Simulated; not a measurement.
# HoSi2Ni2, PBE: a self-consistent calculation at fixed positions

Program: an electronic-structure code (development build), plane waves with its own PAW datasets. The cell is a known structure type with other elements put in, at an estimated volume. It was generated, and needn't be a real material.

## Input

Lengths are in Å, energies in eV and positions fractional. Keys for the starting density, mixing and convergence are left out.

```yaml
crystal:
  lattice:
    - [0.0, 3.982863, 0.0]
    - [3.982863, 0.0, 0.0]
    - [1.991432, 1.991432, -4.720733]
  atoms:
    - { symbol: Ho, position: [0.0, 0.0, 0.0] }
    - { symbol: Si, position: [0.375, 0.375, 0.25] }
    - { symbol: Si, position: [0.625, 0.625, 0.75] }
    - { symbol: Ni, position: [0.75, 0.25, 0.5] }
    - { symbol: Ni, position: [0.25, 0.75, 0.5] }
kpoints:
  mp_grid: { grid: [5, 5, 4], shift: [0.0, 0.0, 0.5] }
magnetization:
  spin_polarized: false
scf:
  occupations: { method: fermi_dirac }
  lower_state_search: "off"
hamiltonian:
  pseudopotentials: { kind: paw }
  xc: pbe
basis:
  ecutwfc: 420
```

## Result

- Free energy: -24271.9746 eV per cell, -4854.3949 eV per atom (its zero depends on the PAW datasets)
- Energy extrapolated to zero smearing: -24271.6067 eV per cell
- Valence electrons: 65
- k-points at the start of the run: 30
- Spin: not polarised

Electrons near each atom are the smooth valence density's integral over a sphere (radii in Å: Ho 1.40, Si 1.40, Ni 1.38). The spheres may overlap, only waves up to 11 Å⁻¹ are summed, and the values aren't ionic charges.

| Atom | Electrons |
|---|---|
| Ho 1 | 19.00 |
| Si 2 | 3.75 |
| Si 3 | 3.75 |
| Ni 4 | 17.97 |
| Ni 5 | 17.97 |

Long-wave Fourier components of the smooth valence density, as its integral over the cell times exp(-iG·r), in electrons:

| h k l | d, Å | Re | Im |
|---|---|---|---|
| 0 0 1 | 4.721 | -14.7 | 0.00 |
| 0 1 0 | 3.670 | 12.9 | 0.00 |
| 0 1 1 | 3.670 | 12.9 | 0.00 |
| 1 0 0 | 3.670 | 12.9 | 0.00 |
| 1 0 1 | 3.670 | 12.9 | 0.00 |
| 1 1 1 | 2.816 | -11.7 | 0.00 |
| 1 -1 0 | 2.816 | -11.7 | 0.00 |
| 0 1 -1 | 2.469 | 12.4 | 0.00 |
| 1 0 -1 | 2.469 | 12.4 | 0.00 |
| 0 1 2 | 2.469 | 12.4 | 0.00 |
| 1 0 2 | 2.469 | 12.4 | 0.00 |
| 1 -1 1 | 2.419 | 35.5 | 0.00 |
| 1 -1 -1 | 2.419 | 35.5 | 0.00 |
| 1 1 0 | 2.419 | 35.5 | 0.00 |

This state isn't known to be the ground state.
